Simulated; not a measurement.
# Sr2Ir2O6, a composed functional: a self-consistent calculation at fixed positions

Program: an electronic-structure code (development build), plane waves with its own PAW datasets. The cell is a known structure type with other elements put in, at an estimated volume. It was generated, and needn't be a real material.

## Input

Lengths are in Å, energies in eV and positions fractional. Keys for the starting density, mixing and convergence are left out.

```yaml
crystal:
  lattice:
    - [3.857078, 3.857078, 0.0]
    - [0.0, 3.857078, 3.857078]
    - [3.857078, 0.0, 3.857078]
  atoms:
    - { symbol: Sr, position: [0.0, 0.0, 0.0] }
    - { symbol: Sr, position: [0.5, 0.5, 0.5] }
    - { symbol: Ir, position: [0.25, 0.25, 0.25], spin: 1.0 }
    - { symbol: Ir, position: [0.75, 0.75, 0.75], spin: 1.0 }
    - { symbol: O, position: [0.0, 0.5, 0.5] }
    - { symbol: O, position: [0.5, 0.0, 0.0] }
    - { symbol: O, position: [0.0, 0.5, 0.0] }
    - { symbol: O, position: [0.5, 0.0, 0.5] }
    - { symbol: O, position: [0.0, 0.0, 0.5] }
    - { symbol: O, position: [0.5, 0.5, 0.0] }
kpoints:
  mp_grid: { grid: [4, 4, 4], shift: [0.0, 0.0, 0.0] }
magnetization:
  spin_polarized: true
scf:
  occupations: { method: fermi_dirac }
hamiltonian:
  pseudopotentials: { kind: paw }
  xc: { exchange: r2scan, correlation: pbesol }
basis:
  ecutwfc: 500
```

## Result

- Free energy: -34469.2473 eV per cell, -3446.9247 eV per atom (its zero depends on the PAW datasets)
- Energy extrapolated to zero smearing: -34469.1629 eV per cell
- Valence electrons: 90
- k-points at the start of the run: 8
- Spin: collinear
- Total spin moment of the cell: about 1.1 μB

Electrons near each atom are the smooth valence density's integral over a sphere (radii in Å: Sr 1.40, Ir 1.40, O 0.95). The spheres may overlap, only waves up to 11 Å⁻¹ are summed, and the values aren't ionic charges. The spin moments are the program's own, from other spheres that don't overlap.

| Atom | Electrons | Spin moment, μB |
|---|---|---|
| Sr 1 | 8.07 | 0.00 |
| Sr 2 | 8.07 | 0.00 |
| Ir 3 | 17.00 | 0.26 |
| Ir 4 | 17.00 | 0.26 |
| O 5 | 5.89 | 0.06 |
| O 6 | 5.89 | 0.06 |
| O 7 | 5.89 | 0.06 |
| O 8 | 5.89 | 0.06 |
| O 9 | 5.89 | 0.06 |
| O 10 | 5.89 | 0.06 |

Long-wave Fourier components of the smooth valence density, as the integral over the cell of the density times exp(-iG·r), in electrons:

| h k l | d, Å | Re | Im |
|---|---|---|---|
| 0 1 1 | 3.857 | -22.0 | 0.00 |
| 1 0 1 | 3.857 | -22.0 | 0.00 |
| 1 1 0 | 3.857 | -22.0 | 0.00 |
| 0 1 -1 | 2.727 | 17.4 | 0.00 |
| 1 0 -1 | 2.727 | 17.4 | 0.00 |
| 1 1 2 | 2.727 | 17.4 | 0.00 |
| 1 2 1 | 2.727 | 17.4 | 0.00 |
| 1 -1 0 | 2.727 | 17.4 | 0.00 |
| 2 1 1 | 2.727 | 17.4 | 0.00 |
| 0 0 2 | 2.227 | 13.1 | 0.00 |
| 0 2 0 | 2.227 | 13.1 | 0.00 |
| 2 0 0 | 2.227 | 13.1 | 0.00 |
| 2 2 2 | 2.227 | 13.1 | 0.00 |
| 0 2 2 | 1.929 | 32.1 | 0.00 |

This state isn't known to be the ground state.
